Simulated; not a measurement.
# Sc2Fe2O6, r2SCAN: a self-consistent calculation at fixed positions

Program: an electronic-structure code (development build), plane waves with its own PAW datasets. The cell is strained, with displaced atoms. It was generated, and needn't be a real material.

## Input

Lengths are in Å, energies in eV and positions fractional. Keys for the starting density, mixing and convergence are left out.

```yaml
crystal:
  lattice:
    - [2.708712, 4.631836, 0.027987]
    - [-2.629192, 4.585926, -0.006431]
    - [0.004259, -3.061459, 4.77826]
  atoms:
    - { symbol: Sc, position: [0.193063, 0.198975, 0.623547] }
    - { symbol: Sc, position: [0.709173, 0.716847, 0.147467] }
    - { symbol: Fe, position: [0.021948, 0.985921, 0.02956] }
    - { symbol: Fe, position: [0.493838, 0.524112, 0.495388] }
    - { symbol: O, position: [0.128661, 0.436942, 0.339829] }
    - { symbol: O, position: [0.803093, 0.127152, 0.315956] }
    - { symbol: O, position: [0.419533, 0.779392, 0.319314] }
    - { symbol: O, position: [0.31146, 0.875913, 0.796844] }
    - { symbol: O, position: [0.909637, 0.596654, 0.804762] }
    - { symbol: O, position: [0.628272, 0.283315, 0.81616] }
kpoints:
  mp_grid: { grid: [4, 4, 4], shift: [0.0, 0.5, 0.0] }
magnetization:
  spin_polarized: false
scf:
  occupations: { method: fermi_dirac }
  lower_state_search: "off"
hamiltonian:
  pseudopotentials: { kind: paw }
  xc: r2scan
basis:
  ecutwfc: 500
```

## Result

- Free energy: -16670.6968 eV per cell, -1667.0697 eV per atom (its zero depends on the PAW datasets)
- Energy extrapolated to zero smearing: -16670.5049 eV per cell
- Valence electrons: 90
- k-points at the start of the run: 32
- Spin: not polarised

Electrons near each atom are the smooth valence density's integral over a sphere (radii in Å: Sc 1.40, Fe 1.40, O 0.95). The spheres may overlap, only waves up to 11 Å⁻¹ are summed, and the values aren't ionic charges.

| Atom | Electrons |
|---|---|
| Sc 1 | 9.91 |
| Sc 2 | 9.77 |
| Fe 3 | 15.43 |
| Fe 4 | 16.04 |
| O 5 | 5.66 |
| O 6 | 5.70 |
| O 7 | 5.76 |
| O 8 | 5.68 |
| O 9 | 5.67 |
| O 10 | 5.59 |

Long-wave Fourier components of the smooth valence density, as the integral over the cell of the density times exp(-iG·r), in electrons:

| h k l | d, Å | Re | Im |
|---|---|---|---|
| 0 0 1 | 4.785 | -2.90 | -2.83 |
| 1 0 0 | 4.444 | 0.28 | -1.71 |
| 1 1 -1 | 4.382 | -1.11 | 4.35 |
| 0 1 0 | 4.356 | -0.94 | 4.29 |
| 1 1 0 | 3.886 | 15.5 | -12.5 |
| 1 0 -1 | 3.881 | 12.8 | 10.4 |
| 0 1 -1 | 3.879 | 13.2 | 9.70 |
| 1 0 1 | 2.861 | 24.4 | 8.03 |
| 1 1 -2 | 2.825 | 25.7 | -6.42 |
| 0 1 1 | 2.814 | 26.2 | 6.45 |
| 2 1 -1 | 2.683 | 19.7 | 2.11 |
| 1 -1 0 | 2.668 | 18.1 | 2.03 |
| 1 2 -1 | 2.643 | 22.1 | 0.87 |
| 0 1 -2 | 2.443 | -0.85 | 5.99 |

This state isn't known to be the ground state. Spin polarisation was switched off, and a magnetic state may lie much lower.
